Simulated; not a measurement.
# Yb3Ir2, a composed functional: a self-consistent calculation at fixed positions

Program: an electronic-structure code (development build), plane waves with its own PAW datasets. The system is an isolated atom, molecule or cluster in a periodic box.

## Input

Lengths are in Å, energies in eV and positions fractional. Keys for the starting density, mixing and convergence are left out.

```yaml
crystal:
  lattice:
    - [10.405442, 0.0, 0.0]
    - [0.0, 10.653218, 0.0]
    - [0.0, 0.0, 14.37648]
  atoms:
    - { symbol: Yb, position: [0.386419824, 0.490718356, 0.436388069] }
    - { symbol: Ir, position: [0.553847322, 0.62875783, 0.569030924] }
    - { symbol: Yb, position: [0.619917769, 0.37124217, 0.601968004] }
    - { symbol: Yb, position: [0.380082231, 0.563475069, 0.724903189] }
    - { symbol: Ir, position: [0.560374113, 0.555237625, 0.275096811] }
kpoints:
  mp_grid: { grid: [1, 1, 1], shift: [0.0, 0.0, 0.0] }
magnetization:
  spin_polarized: false
scf:
  occupations: { method: fermi_dirac }
hamiltonian:
  pseudopotentials: { kind: paw }
  xc: { exchange: r2scan, correlation: pbe }
basis:
  ecutwfc: 500
```

## Result

- Free energy: -65289.5430 eV per cell, -13057.9086 eV per atom (its zero depends on the PAW datasets)
- Energy extrapolated to zero smearing: -65289.2474 eV per cell
- Valence electrons: 106
- k-points at the start of the run: 1
- Spin: not polarised

Electrons near each atom are the smooth valence density's integral over a sphere (radii in Å: Yb 1.40, Ir 1.40). The spheres may overlap, only waves up to 11 Å⁻¹ are summed, and the values aren't ionic charges.

| Atom | Electrons |
|---|---|
| Yb 1 | 21.94 |
| Ir 2 | 15.73 |
| Yb 3 | 21.97 |
| Yb 4 | 21.95 |
| Ir 5 | 15.51 |

Long-wave Fourier components of the smooth valence density, as its integral over the cell times exp(-iG·r), in electrons:

| h k l | d, Å | Re | Im |
|---|---|---|---|
| 0 0 1 | 14.377 | -61.8 | 18.3 |
| 0 1 0 | 10.653 | -86.7 | 8.48 |
| 1 0 0 | 10.405 | -81.8 | -3.35 |
| 0 1 1 | 8.559 | 50.1 | -9.52 |
| 0 1 -1 | 8.559 | 47.6 | 12.0 |
| 1 0 1 | 8.429 | 51.6 | -13.1 |
| 1 0 -1 | 8.429 | 43.6 | 8.92 |
| 1 1 0 | 7.444 | 76.7 | -0.58 |
| 1 -1 0 | 7.444 | 56.8 | 17.9 |
| 0 0 2 | 7.188 | -4.14 | -19.5 |
| 1 1 1 | 6.610 | -49.0 | 16.5 |
| 1 1 -1 | 6.610 | -36.0 | -19.6 |
| 1 -1 1 | 6.610 | -37.3 | -11.0 |
| 1 -1 -1 | 6.610 | -27.7 | 2.76 |

This state isn't known to be the ground state.
